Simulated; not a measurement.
# GeSe4Cu2Hg, HSE06: a self-consistent calculation at fixed positions

Program: an electronic-structure code (development build), plane waves with its own PAW datasets. The cell is a known structure type with other elements put in, at an estimated volume. It was generated, and needn't be a real material.

## Input

Lengths are in Å, energies in eV and positions fractional. Keys for the starting density, mixing and convergence are left out.

```yaml
crystal:
  lattice:
    - [0.0, 5.672016, 0.0]
    - [5.672016, 0.0, 0.0]
    - [2.836008, 2.836008, -5.555389]
  atoms:
    - { symbol: Ge, position: [0.5, 0.5, 0.0] }
    - { symbol: Se, position: [0.3973, 0.3973, 0.7236] }
    - { symbol: Se, position: [0.6027, 0.1209, 0.2764] }
    - { symbol: Se, position: [0.8791, 0.8791, 0.7236] }
    - { symbol: Se, position: [0.1209, 0.6027, 0.2764] }
    - { symbol: Cu, position: [0.75, 0.25, 0.5] }
    - { symbol: Cu, position: [0.25, 0.75, 0.5] }
    - { symbol: Hg, position: [0.0, 0.0, 0.0] }
kpoints:
  mp_grid: { grid: [2, 2, 2], shift: [0, 0, 0] }
magnetization:
  spin_polarized: false
scf:
  occupations: { method: gaussian, width: 0.0906 }
hamiltonian:
  pseudopotentials: { kind: paw }
  xc: hse06
basis:
  ecutwfc: 420
```

## Result

The hybrid ran on the mesh above. Its free energy and density were then corrected to a 4×4×3 mesh, by adding the change that a PBE run showed between the two meshes.

- Free energy: -53245.3214 eV per cell, -6655.6652 eV per atom (its zero depends on the PAW datasets)
- Valence electrons: 136
- k-points at the start of the run: 4
- Spin: not polarised

Electrons near each atom are the smooth valence density's integral over a sphere (radii in Å: Ge 1.40, Se 1.40, Cu 1.40, Hg 1.40). The spheres may overlap, only waves up to 11 Å⁻¹ are summed, and the values aren't ionic charges.

| Atom | Electrons |
|---|---|
| Ge 1 | 12.81 |
| Se 2 | 15.18 |
| Se 3 | 15.18 |
| Se 4 | 15.18 |
| Se 5 | 15.18 |
| Cu 6 | 18.76 |
| Cu 7 | 18.76 |
| Hg 8 | 18.63 |

Long-wave Fourier components of the smooth valence density, as its integral over the cell times exp(-iG·r), in electrons:

| h k l | d, Å | Re | Im |
|---|---|---|---|
| 0 0 1 | 5.555 | -14.8 | 0.00 |
| 0 1 0 | 5.052 | 2.76 | 0.00 |
| 0 1 1 | 5.052 | 2.76 | 0.00 |
| 1 0 0 | 5.052 | 2.76 | 0.00 |
| 1 0 1 | 5.052 | 2.76 | 0.00 |
| 1 1 1 | 4.011 | -6.47 | 0.00 |
| 1 -1 0 | 4.011 | -6.46 | 0.00 |
| 1 1 0 | 3.252 | 53.6 | 45.0 |
| 1 1 2 | 3.252 | 53.6 | -45.0 |
| 1 -1 1 | 3.252 | 53.6 | 45.0 |
| 1 -1 -1 | 3.252 | 53.6 | -45.0 |
| 0 1 2 | 3.101 | 5.38 | 0.00 |
| 0 1 -1 | 3.101 | 5.38 | 0.00 |
| 1 0 2 | 3.101 | 5.38 | 0.00 |

This state isn't known to be the ground state.
